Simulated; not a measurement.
# Sc2Cu4Se8Ta2, a composed functional: a self-consistent calculation at fixed positions

Program: an electronic-structure code (development build), plane waves with its own PAW datasets. The cell is a known structure type with other elements put in, at an estimated volume. It was generated, and needn't be a real material.

## Input

Lengths are in Å, energies in eV and positions fractional. Keys for the starting density, mixing and convergence are left out.

```yaml
crystal:
  lattice:
    - [-7.349539, 0.0, 0.0]
    - [0.0, 0.0, 5.429182]
    - [0.0, 9.030571, 2.714591]
  atoms:
    - { symbol: Sc, position: [0.75, 0.4399, 0.635] }
    - { symbol: Sc, position: [0.25, 0.0749, 0.365] }
    - { symbol: Cu, position: [0.0, 0.5208, 0.0] }
    - { symbol: Cu, position: [0.5, 0.5208, 0.0] }
    - { symbol: Se, position: [0.75, 0.0394, 0.4266] }
    - { symbol: Se, position: [0.25, 0.466, 0.5734] }
    - { symbol: Ta, position: [0.75, 0.3901, 0.221] }
    - { symbol: Ta, position: [0.25, 0.6111, 0.779] }
    - { symbol: Se, position: [0.9928, 0.8562, 0.781] }
    - { symbol: Se, position: [0.0072, 0.6372, 0.219] }
    - { symbol: Se, position: [0.5072, 0.8562, 0.781] }
    - { symbol: Se, position: [0.4928, 0.6372, 0.219] }
    - { symbol: Cu, position: [0.75, 0.893, 0.2162] }
    - { symbol: Cu, position: [0.25, 0.1092, 0.7838] }
    - { symbol: Se, position: [0.75, 0.2499, 0.0074] }
    - { symbol: Se, position: [0.25, 0.2573, 0.9926] }
kpoints:
  mp_grid: { grid: [3, 4, 2], shift: [0.0, 0.0, 0.5] }
magnetization:
  spin_polarized: false
scf:
  occupations: { method: cold, width: 0.0475 }
  lower_state_search: "off"
hamiltonian:
  pseudopotentials: { kind: paw }
  xc: { exchange: { b88: 0.15, rpw86: 0.85 }, correlation: pbe }
basis:
  ecutwfc: 420
```

## Result

- Free energy: -94903.5478 eV per cell, -5931.4717 eV per atom (its zero depends on the PAW datasets)
- Energy extrapolated to zero smearing: -94903.5460 eV per cell
- Valence electrons: 252
- k-points at the start of the run: 8
- Spin: not polarised

Electrons near each atom are the smooth valence density's integral over a sphere (radii in Å: Sc 1.40, Cu 1.40, Se 1.40, Ta 1.40). The spheres may overlap, only waves up to 11 Å⁻¹ are summed, and the values aren't ionic charges.

| Atom | Electrons |
|---|---|
| Sc 1 | 9.21 |
| Sc 2 | 9.21 |
| Cu 3 | 19.07 |
| Cu 4 | 19.07 |
| Se 5 | 15.26 |
| Se 6 | 15.25 |
| Ta 7 | 11.85 |
| Ta 8 | 11.85 |
| Se 9 | 15.35 |
| Se 10 | 15.34 |
| Se 11 | 15.35 |
| Se 12 | 15.34 |
| Cu 13 | 19.01 |
| Cu 14 | 19.01 |
| Se 15 | 15.41 |
| Se 16 | 15.41 |

Long-wave Fourier components of the smooth valence density, as its integral over the cell times exp(-iG·r), in electrons:

| h k l | d, Å | Re | Im |
|---|---|---|---|
| 0 0 1 | 9.031 | 50.4 | 0.00 |
| 1 0 1 | 5.700 | 52.8 | 0.00 |
| 1 0 -1 | 5.700 | -52.8 | 0.00 |
| 0 1 0 | 5.199 | -24.8 | 6.12 |
| 0 1 1 | 5.199 | -24.8 | 6.12 |
| 0 0 2 | 4.515 | -23.1 | 0.00 |
| 1 1 0 | 4.245 | -9.40 | 13.2 |
| 1 1 1 | 4.245 | 9.40 | -13.2 |
| 1 -1 0 | 4.245 | 9.40 | 13.2 |
| 1 -1 -1 | 4.245 | -9.40 | -13.2 |
| 0 1 2 | 4.032 | -37.3 | -14.4 |
| 0 1 -1 | 4.032 | -37.2 | -14.4 |
| 1 0 2 | 3.847 | 15.4 | 0.00 |
| 1 0 -2 | 3.847 | -15.4 | 0.00 |

This state isn't known to be the ground state.
